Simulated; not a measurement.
# Ga2Y2Au2As2Na6, PBE: a self-consistent calculation at fixed positions

Program: an electronic-structure code (development build), plane waves with its own PAW datasets. The cell is a stack of two films. It was generated, and needn't be a real material.

## Input

Lengths are in Å, energies in eV and positions fractional. Keys for the starting density, mixing and convergence are left out.

```yaml
crystal:
  lattice:
    - [8.149469, 0.448776, -0.197454]
    - [0.450105, 8.06797, 0.44875]
    - [-0.128007, 0.29006, 5.281422]
  atoms:
    - { symbol: Ga, position: [0.012421, 0.700056, 0.176731] }
    - { symbol: Ga, position: [0.335942, 0.189809, 0.196419] }
    - { symbol: "Y", position: [0.678107, 0.473923, 0.199303] }
    - { symbol: "Y", position: [0.665888, 0.971406, 0.190662] }
    - { symbol: Au, position: [0.011922, 0.231048, 0.181303] }
    - { symbol: Au, position: [0.347813, 0.750533, 0.170406] }
    - { symbol: As, position: [0.884861, 0.101922, 0.698905] }
    - { symbol: As, position: [0.376133, 0.451641, 0.692945] }
    - { symbol: Na, position: [0.885002, 0.765279, 0.679074] }
    - { symbol: Na, position: [0.385818, 0.777069, 0.678646] }
    - { symbol: Na, position: [0.21225, 0.090662, 0.7019] }
    - { symbol: Na, position: [0.726244, 0.421856, 0.712824] }
    - { symbol: Na, position: [0.558768, 0.108733, 0.691796] }
    - { symbol: Na, position: [0.058931, 0.430176, 0.700594] }
kpoints:
  mp_grid: { grid: [3, 3, 4], shift: [0.0, 0.0, 0.0] }
magnetization:
  spin_polarized: false
scf:
  occupations: { method: fermi_dirac }
  lower_state_search: "off"
hamiltonian:
  pseudopotentials: { kind: paw }
  xc: pbe
basis:
  ecutwfc: 420
```

## Result

- Free energy: -60191.1320 eV per cell, -4299.3666 eV per atom (its zero depends on the PAW datasets)
- Energy extrapolated to zero smearing: -60191.0052 eV per cell
- Valence electrons: 170
- k-points at the start of the run: 19
- Spin: not polarised

Electrons near each atom are the smooth valence density's integral over a sphere (radii in Å: Ga 1.40, Y 1.40, Au 1.40, As 1.40, Na 1.40). The spheres may overlap, only waves up to 11 Å⁻¹ are summed, and the values aren't ionic charges.

| Atom | Electrons |
|---|---|
| Ga 1 | 11.70 |
| Ga 2 | 11.78 |
| Y 3 | 8.73 |
| Y 4 | 8.75 |
| Au 5 | 17.76 |
| Au 6 | 17.74 |
| As 7 | 13.94 |
| As 8 | 13.85 |
| Na 9 | 8.42 |
| Na 10 | 8.48 |
| Na 11 | 8.38 |
| Na 12 | 8.54 |
| Na 13 | 8.50 |
| Na 14 | 8.40 |

Long-wave Fourier components of the smooth valence density, as its integral over the cell times exp(-iG·r), in electrons:

| h k l | d, Å | Re | Im |
|---|---|---|---|
| 1 0 0 | 8.102 | 5.49 | -10.7 |
| 0 1 0 | 7.992 | 1.50 | -12.8 |
| 1 1 0 | 6.047 | 8.80 | -8.74 |
| 1 -1 0 | 5.389 | -3.99 | 14.4 |
| 0 0 1 | 5.251 | 3.91 | 3.88 |
| 0 1 1 | 4.639 | 12.3 | 0.64 |
| 1 0 -1 | 4.527 | 12.1 | -2.07 |
| 1 0 1 | 4.295 | -6.05 | -7.34 |
| 0 1 -1 | 4.175 | -10.3 | 7.69 |
| 1 1 1 | 4.053 | -15.2 | 1.63 |
| 2 0 0 | 4.051 | 8.16 | 30.6 |
| 1 -1 -1 | 3.999 | -2.04 | -8.95 |
| 0 2 0 | 3.996 | -19.3 | -14.8 |
| 1 1 -1 | 3.882 | 12.3 | -16.2 |

This state isn't known to be the ground state.
